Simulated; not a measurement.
# Bi4O10Ge2, r2SCAN: a self-consistent calculation at fixed positions

Program: an electronic-structure code (development build), plane waves with its own PAW datasets. The cell is disordered. It was generated, and needn't be a real material.

## Input

Lengths are in Å, energies in eV and positions fractional. Keys for the starting density, mixing and convergence are left out.

```yaml
crystal:
  lattice:
    - [7.293612, 1.209527, 1.013665]
    - [-0.097822, 5.705398, -1.046408]
    - [-1.367473, -0.828063, 6.236217]
  atoms:
    - { symbol: Bi, position: [0.752024, 0.796277, 0.215873] }
    - { symbol: Bi, position: [0.348249, 0.450611, 0.974302] }
    - { symbol: Bi, position: [0.76222, 0.225281, 0.90508] }
    - { symbol: Bi, position: [0.84821, 0.354515, 0.440306] }
    - { symbol: O, position: [0.002749, 0.525085, 0.840116] }
    - { symbol: O, position: [0.283798, 0.861555, 0.326719] }
    - { symbol: O, position: [0.232526, 0.353104, 0.315699] }
    - { symbol: O, position: [0.293692, 0.921641, 0.029189] }
    - { symbol: O, position: [0.476253, 0.972534, 0.831544] }
    - { symbol: O, position: [0.111923, 0.135568, 0.896421] }
    - { symbol: Ge, position: [0.486881, 0.177358, 0.511286] }
    - { symbol: Ge, position: [0.087828, 0.774424, 0.585568] }
    - { symbol: O, position: [0.500954, 0.618304, 0.370842] }
    - { symbol: O, position: [0.019112, 0.883511, 0.014037] }
    - { symbol: O, position: [0.710197, 0.757073, 0.72678] }
    - { symbol: O, position: [0.404795, 0.633504, 0.659159] }
kpoints:
  mp_grid: { grid: [3, 3, 3], shift: [0.5, 0.0, 0.5] }
magnetization:
  spin_polarized: false
scf:
  occupations: { method: cold, width: 0.2209 }
  lower_state_search: "off"
hamiltonian:
  pseudopotentials: { kind: paw }
  xc: r2scan
basis:
  ecutwfc: 500
```

## Result

- Free energy: -63897.8489 eV per cell, -3993.6156 eV per atom (its zero depends on the PAW datasets)
- Energy extrapolated to zero smearing: -63897.8421 eV per cell
- Valence electrons: 148
- k-points at the start of the run: 14
- Spin: not polarised

Electrons near each atom are the smooth valence density's integral over a sphere (radii in Å: Bi 1.40, O 0.95, Ge 1.40). The spheres may overlap, only waves up to 11 Å⁻¹ are summed, and the values aren't ionic charges.

| Atom | Electrons |
|---|---|
| Bi 1 | 12.60 |
| Bi 2 | 12.42 |
| Bi 3 | 12.59 |
| Bi 4 | 12.62 |
| O 5 | 5.35 |
| O 6 | 5.29 |
| O 7 | 5.34 |
| O 8 | 5.22 |
| O 9 | 5.30 |
| O 10 | 5.33 |
| Ge 11 | 12.37 |
| Ge 12 | 12.25 |
| O 13 | 5.31 |
| O 14 | 5.29 |
| O 15 | 5.32 |
| O 16 | 5.30 |

Long-wave Fourier components of the smooth valence density, as the integral over the cell of the density times exp(-iG·r), in electrons:

| h k l | d, Å | Re | Im |
|---|---|---|---|
| 1 0 0 | 7.394 | -4.54 | -1.40 |
| 0 0 1 | 6.133 | -0.82 | 7.03 |
| 0 1 0 | 5.514 | -0.96 | 4.70 |
| 1 0 -1 | 4.879 | 3.07 | -5.73 |
| 0 1 -1 | 4.859 | 2.59 | -4.28 |
| 1 1 0 | 4.635 | 6.15 | 7.15 |
| 1 0 1 | 4.577 | 7.61 | -0.33 |
| 1 1 -1 | 4.338 | 8.51 | -5.77 |
| 1 -1 0 | 4.233 | -7.17 | -5.76 |
| 1 -1 1 | 3.831 | 17.1 | 0.48 |
| 2 0 0 | 3.697 | -5.83 | 12.6 |
| 0 1 1 | 3.613 | 8.94 | -1.92 |
| 1 1 1 | 3.277 | -3.90 | 4.50 |
| 2 0 -1 | 3.261 | -23.2 | -14.2 |

This state isn't known to be the ground state.
